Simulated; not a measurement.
# GdInPd2, a composed functional: a self-consistent calculation at fixed positions

Program: an electronic-structure code (development build), plane waves with its own PAW datasets. The cell is strained, with displaced atoms. It was generated, and needn't be a real material.

## Input

Lengths are in Å, energies in eV and positions fractional. Keys for the starting density, mixing and convergence are left out.

```yaml
crystal:
  lattice:
    - [-0.027447, 3.484896, 3.401704]
    - [3.42125, 0.041231, 3.333026]
    - [3.408184, 3.403151, 0.054297]
  atoms:
    - { symbol: Gd, position: [0.469697, 0.485431, 0.520368] }
    - { symbol: In, position: [0.028863, 0.997123, 0.999693] }
    - { symbol: Pd, position: [0.242783, 0.260795, 0.210255] }
    - { symbol: Pd, position: [0.712595, 0.752107, 0.766095] }
kpoints:
  mp_grid: { grid: [5, 5, 5], shift: [0.0, 0.0, 0.0] }
magnetization:
  spin_polarized: false
scf:
  occupations: { method: cold, width: 0.0136 }
  lower_state_search: "off"
hamiltonian:
  pseudopotentials: { kind: paw }
  xc: { exchange: { slater: 0.78, b88: 0.22 }, correlation: lyp }
basis:
  ecutwfc: 420
```

## Result

- Free energy: -28220.4726 eV per cell, -7055.1182 eV per atom (its zero depends on the PAW datasets)
- Energy extrapolated to zero smearing: -28220.4722 eV per cell
- Valence electrons: 67
- k-points at the start of the run: 63
- Spin: not polarised

Electrons near each atom are the smooth valence density's integral over a sphere (radii in Å: Gd 1.40, In 1.40, Pd 1.40). The spheres may overlap, only waves up to 11 Å⁻¹ are summed, and the values aren't ionic charges.

| Atom | Electrons |
|---|---|
| Gd 1 | 15.99 |
| In 2 | 11.57 |
| Pd 3 | 17.31 |
| Pd 4 | 17.29 |

Long-wave Fourier components of the smooth valence density, as its integral over the cell times exp(-iG·r), in electrons:

| h k l | d, Å | Re | Im |
|---|---|---|---|
| 1 0 0 | 3.991 | -6.13 | -4.49 |
| 1 1 1 | 3.949 | -5.00 | -3.71 |
| 0 1 0 | 3.883 | -4.23 | -0.97 |
| 0 0 1 | 3.864 | 1.38 | 2.00 |
| 0 1 1 | 3.428 | -5.26 | -1.12 |
| 1 0 1 | 3.421 | -5.03 | -6.23 |
| 1 1 0 | 3.339 | -5.75 | -0.64 |
| 1 -1 0 | 2.436 | 33.2 | 3.08 |
| 2 1 1 | 2.434 | 31.9 | 6.76 |
| 1 1 2 | 2.408 | 32.1 | 3.79 |
| 1 0 -1 | 2.397 | 31.8 | 2.73 |
| 1 2 1 | 2.387 | 32.4 | 3.67 |
| 0 1 -1 | 2.347 | 31.5 | -0.19 |
| 2 0 1 | 2.088 | -1.93 | -3.46 |

This state isn't known to be the ground state.
